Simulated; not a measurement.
# Se8Al4Li4, a composed functional: a self-consistent calculation at fixed positions

Program: an electronic-structure code (development build), plane waves with its own PAW datasets. The cell is a known structure type with other elements put in, at an estimated volume, with no exact symmetry. It was generated, and needn't be a real material.

## Input

Lengths are in Å, energies in eV and positions fractional. Keys for the starting density, mixing and convergence are left out.

```yaml
crystal:
  lattice:
    - [6.75793448, -0.07672, -0.22851906]
    - [-0.09294578, 8.54493115, -0.25811852]
    - [-0.21849717, -0.20371467, 6.6289188]
  atoms:
    - { symbol: Se, position: [0.040834, 0.095074, 0.639507] }
    - { symbol: Se, position: [0.930547, 0.883487, 0.115394] }
    - { symbol: Se, position: [0.368046, 0.635933, 0.139293] }
    - { symbol: Se, position: [0.538429, 0.380091, 0.670934] }
    - { symbol: Se, position: [0.436784, 0.154468, 0.126774] }
    - { symbol: Se, position: [0.597861, 0.876632, 0.589481] }
    - { symbol: Se, position: [0.087823, 0.652943, 0.622602] }
    - { symbol: Se, position: [0.91294, 0.366977, 0.094408] }
    - { symbol: Al, position: [0.063594, 0.170033, 0.012537] }
    - { symbol: Al, position: [0.916623, 0.899621, 0.531197] }
    - { symbol: Al, position: [0.444292, 0.6091, 0.514429] }
    - { symbol: Al, position: [0.559521, 0.373544, 0.977741] }
    - { symbol: Li, position: [0.057725, 0.62505, 0.052972] }
    - { symbol: Li, position: [0.923211, 0.383473, 0.485223] }
    - { symbol: Li, position: [0.412197, 0.116487, 0.52167] }
    - { symbol: Li, position: [0.586756, 0.872894, 0.024807] }
kpoints:
  mp_grid: { grid: [3, 2, 3], shift: [0.5, 0.5, 0.0] }
magnetization:
  spin_polarized: false
scf:
  occupations: { method: gaussian, width: 0.0337 }
  lower_state_search: "off"
hamiltonian:
  pseudopotentials: { kind: paw }
  xc: { exchange: r2scan, correlation: pbesol }
basis:
  ecutwfc: 500
```

## Result

- Free energy: -46880.1160 eV per cell, -2930.0072 eV per atom (its zero depends on the PAW datasets)
- Energy extrapolated to zero smearing: -46880.1160 eV per cell
- Valence electrons: 152
- k-points at the start of the run: 9
- Spin: not polarised

Electrons near each atom are the smooth valence density's integral over a sphere (radii in Å: Se 1.40, Al 1.40, Li 1.40). The spheres may overlap, only waves up to 11 Å⁻¹ are summed, and the values aren't ionic charges.

| Atom | Electrons |
|---|---|
| Se 1 | 15.46 |
| Se 2 | 15.08 |
| Se 3 | 15.12 |
| Se 4 | 15.44 |
| Se 5 | 15.15 |
| Se 6 | 15.28 |
| Se 7 | 15.11 |
| Se 8 | 15.43 |
| Al 9 | 2.30 |
| Al 10 | 2.87 |
| Al 11 | 1.97 |
| Al 12 | 2.49 |
| Li 13 | 3.15 |
| Li 14 | 2.49 |
| Li 15 | 2.68 |
| Li 16 | 2.67 |

Long-wave Fourier components of the smooth valence density, as the integral over the cell of the density times exp(-iG·r), in electrons:

| h k l | d, Å | Re | Im |
|---|---|---|---|
| 0 1 0 | 8.531 | 3.01 | 1.57 |
| 1 0 0 | 6.745 | 3.12 | -1.66 |
| 0 0 1 | 6.608 | 3.48 | 2.05 |
| 0 1 -1 | 5.389 | -8.19 | -8.05 |
| 1 -1 0 | 5.357 | -0.30 | 1.73 |
| 1 1 0 | 5.227 | 9.22 | 14.5 |
| 0 1 1 | 5.074 | -3.74 | -7.68 |
| 1 0 -1 | 4.889 | 6.43 | -1.56 |
| 1 0 1 | 4.568 | 0.03 | 0.57 |
| 1 1 -1 | 4.293 | 3.01 | -5.32 |
| 0 2 0 | 4.266 | -4.69 | 2.77 |
| 1 -1 -1 | 4.192 | -8.48 | -12.4 |
| 1 -1 1 | 4.132 | -0.40 | 5.32 |
| 1 1 1 | 3.930 | 2.35 | 6.06 |

This state isn't known to be the ground state.
